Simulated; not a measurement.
# SnRh2, PBE with spin-orbit coupling: a self-consistent calculation at fixed positions

Program: an electronic-structure code (development build), plane waves with its own PAW datasets. The cell is a known structure type with other elements put in, at an estimated volume. It was generated, and needn't be a real material.

## Input

Lengths are in Å, energies in eV and positions fractional. Keys for the starting density, mixing and convergence are left out.

```yaml
crystal:
  lattice:
    - [3.24568158, 0.0, 0.0]
    - [-1.62284029, 2.810844, 0.0]
    - [0.0, 0.0, 4.68100635]
  atoms:
    - { symbol: Sn, position: [0.0, 0.0, 0.0] }
    - { symbol: Rh, position: [0.3333, 0.6667, 0.7164], spin: 1, spin_axis: [0.0, 0.0, 1.0] }
    - { symbol: Rh, position: [0.6667, 0.3333, 0.2836], spin: 1, spin_axis: [0.0, 0.0, 1.0] }
kpoints:
  mp_grid: { grid: [6, 6, 4], shift: [0.0, 0.0, 0.5] }
magnetization:
  noncollinear: true
  spin_orbit: true
scf:
  occupations: { method: fermi_dirac, width: 0.0231 }
hamiltonian:
  pseudopotentials: { kind: paw_fr }
  xc: pbe
basis:
  ecutwfc: 420
```

## Result

- Free energy: -18831.4437 eV per cell, -6277.1479 eV per atom (its zero depends on the PAW datasets)
- Energy extrapolated to zero smearing: -18831.4408 eV per cell
- Valence electrons: 48
- k-points at the start of the run: 42
- Spin: spinor wavefunctions, with every site's spin moment under 0.01 μB

Electrons near each atom are the smooth valence density's integral over a sphere (radii in Å: Sn 1.40, Rh 1.40). The spheres may overlap, only waves up to 11 Å⁻¹ are summed, and the values aren't ionic charges.

| Atom | Electrons |
|---|---|
| Sn 1 | 13.74 |
| Rh 2 | 16.89 |
| Rh 3 | 16.89 |

Long-wave Fourier components of the smooth valence density, as the integral over the cell of the density times exp(-iG·r), in electrons:

| h k l | d, Å | Re | Im |
|---|---|---|---|
| 0 0 1 | 4.681 | 5.08 | 0.00 |
| 0 1 0 | 2.811 | -2.46 | 0.00 |
| 1 0 0 | 2.811 | -2.46 | 0.00 |
| 1 -1 0 | 2.811 | -2.47 | 0.00 |
| 1 0 1 | 2.410 | 23.0 | 0.00 |
| 1 0 -1 | 2.410 | -6.37 | 0.00 |
| 0 1 1 | 2.410 | -6.37 | 0.00 |
| 0 1 -1 | 2.410 | 23.0 | 0.00 |
| 1 -1 1 | 2.410 | -6.37 | 0.00 |
| 1 -1 -1 | 2.410 | 23.0 | 0.00 |
| 0 0 2 | 2.341 | -8.99 | 0.00 |
| 0 1 2 | 1.799 | 13.5 | 0.00 |
| 0 1 -2 | 1.799 | 5.71 | 0.00 |
| 1 0 2 | 1.799 | 5.71 | 0.00 |

This state isn't known to be the ground state.
